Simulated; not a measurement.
# Br2F6Rb2Ru2, r2SCAN: a self-consistent calculation at fixed positions

Program: an electronic-structure code (development build), plane waves with its own PAW datasets. The cell is a known structure type with other elements put in, at an estimated volume. It was generated, and needn't be a real material.

## Input

Lengths are in Å, energies in eV and positions fractional. Keys for the starting density, mixing and convergence are left out.

```yaml
crystal:
  lattice:
    - [7.538174, 0.0, 0.0]
    - [-1.027174, 4.22003, 0.0]
    - [-2.968586, -2.3536, 7.827691]
  atoms:
    - { symbol: Br, position: [0.7687, 0.4343, 0.0704] }
    - { symbol: Br, position: [0.2313, 0.5657, 0.9296] }
    - { symbol: F, position: [0.435, 0.403, 0.32] }
    - { symbol: F, position: [0.565, 0.597, 0.68] }
    - { symbol: Rb, position: [0.6864, 0.0097, 0.3447] }
    - { symbol: Rb, position: [0.3136, 0.9903, 0.6553] }
    - { symbol: Ru, position: [0.1626, 0.3091, 0.2099] }
    - { symbol: Ru, position: [0.8374, 0.6909, 0.7901] }
    - { symbol: F, position: [0.125, 0.306, 0.415] }
    - { symbol: F, position: [0.875, 0.694, 0.585] }
    - { symbol: F, position: [0.236, 0.764, 0.301] }
    - { symbol: F, position: [0.764, 0.236, 0.699] }
kpoints:
  mp_grid: { grid: [3, 5, 3], shift: [0.5, 0.0, 0.5] }
magnetization:
  spin_polarized: false
scf:
  occupations: { method: fermi_dirac }
  lower_state_search: "off"
hamiltonian:
  pseudopotentials: { kind: paw }
  xc: r2scan
basis:
  ecutwfc: 500
```

## Result

- Free energy: -28783.2005 eV per cell, -2398.6000 eV per atom (its zero depends on the PAW datasets)
- Energy extrapolated to zero smearing: -28782.9886 eV per cell
- Valence electrons: 106
- k-points at the start of the run: 23
- Spin: not polarised

Electrons near each atom are the smooth valence density's integral over a sphere (radii in Å: Br 1.40, F 0.96, Rb 1.40, Ru 1.40). The spheres may overlap, only waves up to 11 Å⁻¹ are summed, and the values aren't ionic charges.

| Atom | Electrons |
|---|---|
| Br 1 | 6.03 |
| Br 2 | 6.03 |
| F 3 | 6.75 |
| F 4 | 6.75 |
| Rb 5 | 7.46 |
| Rb 6 | 7.46 |
| Ru 7 | 15.32 |
| Ru 8 | 15.32 |
| F 9 | 6.73 |
| F 10 | 6.73 |
| F 11 | 6.74 |
| F 12 | 6.74 |

Long-wave Fourier components of the smooth valence density, as its integral over the cell times exp(-iG·r), in electrons:

| h k l | d, Å | Re | Im |
|---|---|---|---|
| 0 0 1 | 7.828 | -12.1 | 0.00 |
| 1 0 0 | 6.705 | 8.63 | 0.00 |
| 1 0 -1 | 6.561 | 34.0 | 0.00 |
| 1 0 1 | 4.307 | -24.1 | 0.00 |
| 1 0 -2 | 4.194 | -3.97 | 0.00 |
| 0 1 -1 | 4.105 | 15.7 | 0.00 |
| 1 -1 0 | 4.096 | 9.75 | 0.00 |
| 0 1 0 | 4.041 | -18.4 | 0.00 |
| 0 0 2 | 3.914 | -30.3 | 0.00 |
| 1 -1 1 | 3.700 | 20.0 | 0.00 |
| 2 0 -1 | 3.661 | 19.4 | 0.00 |
| 1 -1 -1 | 3.562 | -26.0 | 0.00 |
| 2 0 0 | 3.353 | -26.1 | 0.00 |
| 0 1 -2 | 3.331 | 5.51 | 0.00 |

This state isn't known to be the ground state.
